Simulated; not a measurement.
# Cd2Fe4O8, PBE +U: a self-consistent calculation at fixed positions

Program: an electronic-structure code (development build), plane waves with its own PAW datasets. The cell is a known structure type with other elements put in, at an estimated volume. It was generated, and needn't be a real material.

## Input

Lengths are in Å, energies in eV and positions fractional. Keys for the starting density, mixing and convergence are left out.

```yaml
crystal:
  lattice:
    - [0.0, 4.26148278, 4.26148278]
    - [4.26148278, 0.0, 4.26148278]
    - [4.26148278, 4.26148278, 0.0]
  atoms:
    - { symbol: Cd, position: [0.375, 0.375, 0.375], spin: 0.0 }
    - { symbol: Cd, position: [0.625, 0.625, 0.625], spin: 0.0 }
    - { symbol: Fe, position: [0.0, 0.0, 0.0], spin: 4.0 }
    - { symbol: Fe, position: [0.5, 0.0, 0.0], spin: 4.0 }
    - { symbol: Fe, position: [0.0, 0.0, 0.5], spin: -4.0 }
    - { symbol: Fe, position: [0.0, 0.5, 0.0], spin: -4.0 }
    - { symbol: O, position: [0.22968, 0.22968, 0.22968], spin: 0.0 }
    - { symbol: O, position: [0.18904, 0.77032, 0.77032], spin: 0.0 }
    - { symbol: O, position: [0.22968, 0.22968, 0.81096], spin: 0.0 }
    - { symbol: O, position: [0.77032, 0.18904, 0.77032], spin: 0.0 }
    - { symbol: O, position: [0.81096, 0.22968, 0.22968], spin: 0.0 }
    - { symbol: O, position: [0.77032, 0.77032, 0.77032], spin: 0.0 }
    - { symbol: O, position: [0.22968, 0.81096, 0.22968], spin: 0.0 }
    - { symbol: O, position: [0.77032, 0.77032, 0.18904], spin: 0.0 }
kpoints:
  mp_grid: { grid: [4, 4, 4], shift: [0.0, 0.0, 0.0] }
magnetization:
  spin_polarized: true
scf:
  occupations: { method: fermi_dirac }
hamiltonian:
  pseudopotentials: { kind: paw }
  xc: pbe
  hubbard:
    projectors: all-electron-ortho-atomic
    sites: [{ species: Fe, l: d, u_eff: 2.88 }]
basis:
  ecutwfc: 420
```

## Result

- Free energy: -38960.6717 eV per cell, -2782.9051 eV per atom (its zero depends on the PAW datasets)
- Energy extrapolated to zero smearing: -38960.6706 eV per cell
- Valence electrons: 152
- k-points at the start of the run: 18
- Spin: collinear
- Total spin moment of the cell: about 0.0 μB

Electrons near each atom are the smooth valence density's integral over a sphere (radii in Å: Cd 1.40, Fe 1.40, O 0.95). The spheres may overlap, only waves up to 11 Å⁻¹ are summed, and the values aren't ionic charges. The spin moments are the program's own, from other spheres that don't overlap.

| Atom | Electrons | Spin moment, μB |
|---|---|---|
| Cd 1 | 18.90 | 0.00 |
| Cd 2 | 18.90 | 0.00 |
| Fe 3 | 16.18 | 3.80 |
| Fe 4 | 16.18 | 3.80 |
| Fe 5 | 16.18 | -3.80 |
| Fe 6 | 16.18 | -3.80 |
| O 7 | 5.77 | -0.09 |
| O 8 | 5.77 | -0.09 |
| O 9 | 5.77 | 0.09 |
| O 10 | 5.77 | 0.09 |
| O 11 | 5.77 | -0.09 |
| O 12 | 5.77 | -0.09 |
| O 13 | 5.77 | 0.09 |
| O 14 | 5.77 | 0.09 |

Long-wave Fourier components of the smooth valence density, as its integral over the cell times exp(-iG·r), in electrons:

| h k l | d, Å | Re | Im |
|---|---|---|---|
| 0 0 1 | 4.921 | 11.6 | 0.00 |
| 0 1 0 | 4.921 | 11.6 | 0.00 |
| 1 0 0 | 4.921 | 11.6 | 0.00 |
| 1 1 1 | 4.921 | -11.6 | 0.00 |
| 0 1 -1 | 3.013 | 29.3 | 0.00 |
| 1 0 -1 | 3.013 | 29.3 | 0.00 |
| 1 1 2 | 3.013 | -29.3 | 0.00 |
| 1 2 1 | 3.013 | -29.3 | 0.00 |
| 1 -1 0 | 3.013 | 29.3 | 0.00 |
| 2 1 1 | 3.013 | -29.3 | 0.00 |
| 0 1 2 | 2.570 | 35.1 | 0.00 |
| 0 2 1 | 2.570 | 35.1 | 0.00 |
| 1 0 2 | 2.570 | 35.1 | 0.00 |
| 1 2 2 | 2.570 | 35.1 | 0.00 |

This state isn't known to be the ground state.
